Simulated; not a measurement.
# Pb2Ag2Pd2O2, r2SCAN: a self-consistent calculation at fixed positions

Program: an electronic-structure code (development build), plane waves with its own PAW datasets. The cell is a known structure type with other elements put in, at an estimated volume. It was generated, and needn't be a real material.

## Input

Lengths are in Å, energies in eV and positions fractional. Keys for the starting density, mixing and convergence are left out.

```yaml
crystal:
  lattice:
    - [3.65884, 0.0, 0.0]
    - [0.0, 3.65884, 0.0]
    - [0.0, 0.0, 10.174168]
  atoms:
    - { symbol: Pb, position: [0.25, 0.25, 0.8912] }
    - { symbol: Pb, position: [0.75, 0.75, 0.1088] }
    - { symbol: Ag, position: [0.25, 0.25, 0.3447] }
    - { symbol: Ag, position: [0.75, 0.75, 0.6553] }
    - { symbol: Pd, position: [0.25, 0.25, 0.596] }
    - { symbol: Pd, position: [0.75, 0.75, 0.404] }
    - { symbol: O, position: [0.75, 0.25, 0.0] }
    - { symbol: O, position: [0.25, 0.75, 0.0] }
kpoints:
  mp_grid: { grid: [5, 5, 2], shift: [0.0, 0.0, 0.5] }
magnetization:
  spin_polarized: false
scf:
  occupations: { method: fermi_dirac, width: 0.0241 }
  lower_state_search: "off"
hamiltonian:
  pseudopotentials: { kind: paw }
  xc: r2scan
basis:
  ecutwfc: 500
```

## Result

- Free energy: -54154.6874 eV per cell, -6769.3359 eV per atom (its zero depends on the PAW datasets)
- Energy extrapolated to zero smearing: -54154.6823 eV per cell
- Valence electrons: 114
- k-points at the start of the run: 6
- Spin: not polarised

Electrons near each atom are the smooth valence density's integral over a sphere (radii in Å: Pb 1.40, Ag 1.40, Pd 1.40, O 0.95). The spheres may overlap, only waves up to 11 Å⁻¹ are summed, and the values aren't ionic charges.

| Atom | Electrons |
|---|---|
| Pb 1 | 12.29 |
| Pb 2 | 12.29 |
| Ag 3 | 18.19 |
| Ag 4 | 18.19 |
| Pd 5 | 17.30 |
| Pd 6 | 17.30 |
| O 7 | 5.87 |
| O 8 | 5.87 |

Long-wave Fourier components of the smooth valence density, as its integral over the cell times exp(-iG·r), in electrons:

| h k l | d, Å | Re | Im |
|---|---|---|---|
| 0 0 1 | 10.174 | -17.0 | 0.00 |
| 0 0 2 | 5.087 | 14.0 | 0.00 |
| 0 1 1 | 3.443 | 2.61 | 0.00 |
| 0 1 -1 | 3.443 | -2.61 | 0.00 |
| 1 0 1 | 3.443 | 2.61 | 0.00 |
| 1 0 -1 | 3.443 | -2.61 | 0.00 |
| 0 0 3 | 3.391 | 34.6 | 0.00 |
| 0 1 2 | 2.970 | 16.3 | 0.00 |
| 0 1 -2 | 2.970 | -16.3 | 0.00 |
| 1 0 2 | 2.970 | 16.3 | 0.00 |
| 1 0 -2 | 2.970 | -16.3 | 0.00 |
| 1 1 0 | 2.587 | -47.4 | 0.00 |
| 1 -1 0 | 2.587 | 47.4 | 0.00 |
| 0 0 4 | 2.543 | -34.4 | 0.00 |

This state isn't known to be the ground state.
